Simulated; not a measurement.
# AsRh, a composed functional: a self-consistent calculation at fixed positions

Program: an electronic-structure code (development build), plane waves with its own PAW datasets. The cell is a known structure type with other elements put in, then strained and with its atoms displaced. It was generated, and needn't be a real material.

## Input

Lengths are in Å, energies in eV and positions fractional. Keys for the starting density, mixing and convergence are left out.

```yaml
crystal:
  lattice:
    - [3.263759, -0.008087, 0.001668]
    - [-0.008087, 3.289266, -0.000117]
    - [0.001668, -0.000117, 3.293914]
  atoms:
    - { symbol: As, position: [0.984243, 0.007829, 0.985385] }
    - { symbol: Rh, position: [0.504142, 0.486374, 0.492993] }
kpoints:
  mp_grid: { grid: [6, 6, 6], shift: [0.0, 0.0, 0.5] }
magnetization:
  spin_polarized: false
scf:
  occupations: { method: gaussian, width: 0.0161 }
  lower_state_search: "off"
hamiltonian:
  pseudopotentials: { kind: paw }
  xc: { exchange: r2scan, correlation: pbesol }
basis:
  ecutwfc: 500
```

## Result

- Free energy: -11293.0176 eV per cell, -5646.5088 eV per atom (its zero depends on the PAW datasets)
- Energy extrapolated to zero smearing: -11293.0174 eV per cell
- Valence electrons: 32
- k-points at the start of the run: 108
- Spin: not polarised

Electrons near each atom are the smooth valence density's integral over a sphere (radii in Å: As 1.40, Rh 1.40). The spheres may overlap, only waves up to 11 Å⁻¹ are summed, and the values aren't ionic charges.

| Atom | Electrons |
|---|---|
| As 1 | 13.88 |
| Rh 2 | 16.01 |

Long-wave Fourier components of the smooth valence density, as the integral over the cell of the density times exp(-iG·r), in electrons:

| h k l | d, Å | Re | Im |
|---|---|---|---|
| 0 0 1 | 3.294 | -0.98 | 0.47 |
| 0 1 0 | 3.289 | -0.90 | -1.52 |
| 1 0 0 | 3.264 | -0.97 | 1.35 |
| 0 1 -1 | 2.328 | 16.4 | -0.79 |
| 0 1 1 | 2.327 | 16.4 | 1.43 |
| 1 -1 0 | 2.322 | 16.3 | 0.27 |
| 1 0 1 | 2.320 | 16.3 | 1.69 |
| 1 0 -1 | 2.317 | 16.4 | -0.53 |
| 1 1 0 | 2.311 | 16.3 | 0.90 |
| 1 -1 1 | 1.899 | 0.42 | 2.01 |
| 1 -1 -1 | 1.897 | 0.67 | 1.32 |
| 1 1 1 | 1.893 | 0.57 | 0.32 |
| 1 1 -1 | 1.891 | 0.60 | -0.38 |
| 0 0 2 | 1.647 | 10.4 | 1.47 |

This state isn't known to be the ground state.
